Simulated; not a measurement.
# SeO4K, a composed functional: a self-consistent calculation at fixed positions

Program: an electronic-structure code (development build), plane waves with its own PAW datasets. The system is an isolated atom, molecule or cluster in a periodic box.

## Input

Lengths are in Å, energies in eV and positions fractional. Keys for the starting density, mixing and convergence are left out.

```yaml
crystal:
  lattice:
    - [17.907158, 0.0, 0.0]
    - [0.0, 17.907158, 0.0]
    - [0.0, 0.0, 17.907158]
  atoms:
    - { symbol: Se, position: [0.5, 0.5, 0.5] }
    - { symbol: O, position: [0.5, 0.5, 0.589849377] }
    - { symbol: O, position: [0.573868844, 0.5426101, 0.467947431] }
    - { symbol: O, position: [0.5, 0.414722605, 0.467947431] }
    - { symbol: O, position: [0.426180688, 0.542638698, 0.467947431] }
    - { symbol: K, position: [0.5, 0.5, 0.732905767] }
kpoints:
  mp_grid: { grid: [1, 1, 1], shift: [0.0, 0.0, 0.0] }
magnetization:
  spin_polarized: false
scf:
  occupations: { method: fermi_dirac }
  lower_state_search: "off"
hamiltonian:
  pseudopotentials: { kind: paw }
  xc: { exchange: { rpw86: 0.35, b88: 0.65 }, correlation: pbe }
basis:
  ecutwfc: 420
```

## Result

- Free energy: -9308.8569 eV per cell, -1551.4761 eV per atom (its zero depends on the PAW datasets)
- Energy extrapolated to zero smearing: -9308.7293 eV per cell
- Valence electrons: 49
- k-points at the start of the run: 1
- Spin: not polarised

Electrons near each atom are the smooth valence density's integral over a sphere (radii in Å: Se 1.40, O 0.95, K 1.40). The spheres may overlap, only waves up to 11 Å⁻¹ are summed, and the values aren't ionic charges.

| Atom | Electrons |
|---|---|
| Se 1 | 18.60 |
| O 2 | 5.82 |
| O 3 | 5.69 |
| O 4 | 5.69 |
| O 5 | 5.69 |
| K 6 | 7.78 |

Long-wave Fourier components of the smooth valence density, as its integral over the cell times exp(-iG·r), in electrons:

| h k l | d, Å | Re | Im |
|---|---|---|---|
| 0 0 1 | 17.907 | -39.9 | 7.64 |
| 0 1 0 | 17.907 | -47.0 | 0.12 |
| 1 0 0 | 17.907 | -47.0 | 0.00 |
| 0 1 1 | 12.662 | 38.1 | -7.92 |
| 0 1 -1 | 12.662 | 38.1 | 7.69 |
| 1 0 1 | 12.662 | 38.1 | -7.80 |
| 1 0 -1 | 12.662 | 38.1 | 7.80 |
| 1 1 0 | 12.662 | 45.2 | 0.23 |
| 1 -1 0 | 12.662 | 45.2 | -0.24 |
| 1 1 1 | 10.339 | -36.4 | 7.72 |
| 1 1 -1 | 10.339 | -36.4 | -8.17 |
| 1 -1 1 | 10.339 | -36.4 | 8.18 |
| 1 -1 -1 | 10.339 | -36.4 | -7.72 |
| 0 0 2 | 8.954 | 26.4 | -0.16 |

This state isn't known to be the ground state.
